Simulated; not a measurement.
# TiC, r2SCAN: a self-consistent calculation at fixed positions

Program: an electronic-structure code (development build), plane waves with its own PAW datasets. The cell is a known structure type with other elements put in, at an estimated volume. It was generated, and needn't be a real material.

## Input

Lengths are in Å, energies in eV and positions fractional. Keys for the starting density, mixing and convergence are left out.

```yaml
crystal:
  lattice:
    - [0.0, 2.163185, 2.163185]
    - [2.163185, 0.0, 2.163185]
    - [2.163185, 2.163185, 0.0]
  atoms:
    - { symbol: Ti, position: [0.0, 0.0, 0.0] }
    - { symbol: C, position: [0.5, 0.5, 0.5] }
kpoints:
  mp_grid: { grid: [7, 7, 7], shift: [0.0, 0.0, 0.0] }
magnetization:
  spin_polarized: false
scf:
  occupations: { method: fermi_dirac }
  lower_state_search: "off"
hamiltonian:
  pseudopotentials: { kind: paw }
  xc: r2scan
basis:
  ecutwfc: 500
```

## Result

- Free energy: -2758.0169 eV per cell, -1379.0084 eV per atom (its zero depends on the PAW datasets)
- Energy extrapolated to zero smearing: -2758.0117 eV per cell
- Valence electrons: 16
- k-points at the start of the run: 20
- Spin: not polarised

Electrons near each atom are the smooth valence density's integral over a sphere (radii in Å: Ti 1.40, C 1.06). The spheres may overlap, only waves up to 11 Å⁻¹ are summed, and the values aren't ionic charges.

| Atom | Electrons |
|---|---|
| Ti 1 | 11.51 |
| C 2 | 3.97 |

Long-wave Fourier components of the smooth valence density, as its integral over the cell times exp(-iG·r), in electrons:

| h k l | d, Å | Re | Im |
|---|---|---|---|
| 0 0 1 | 2.498 | 4.24 | 0.00 |
| 0 1 0 | 2.498 | 4.24 | 0.00 |
| 1 0 0 | 2.498 | 4.24 | 0.00 |
| 1 1 1 | 2.498 | 4.24 | 0.00 |
| 0 1 1 | 2.163 | 6.75 | 0.00 |
| 1 0 1 | 2.163 | 6.75 | 0.00 |
| 1 1 0 | 2.163 | 6.75 | 0.00 |
| 0 1 -1 | 1.530 | 3.56 | 0.00 |
| 1 0 -1 | 1.530 | 3.56 | 0.00 |
| 1 1 2 | 1.530 | 3.56 | 0.00 |
| 1 -1 0 | 1.530 | 3.56 | 0.00 |
| 1 2 1 | 1.530 | 3.56 | 0.00 |
| 2 1 1 | 1.530 | 3.56 | 0.00 |
| 0 1 2 | 1.304 | 1.95 | 0.00 |

This state isn't known to be the ground state.
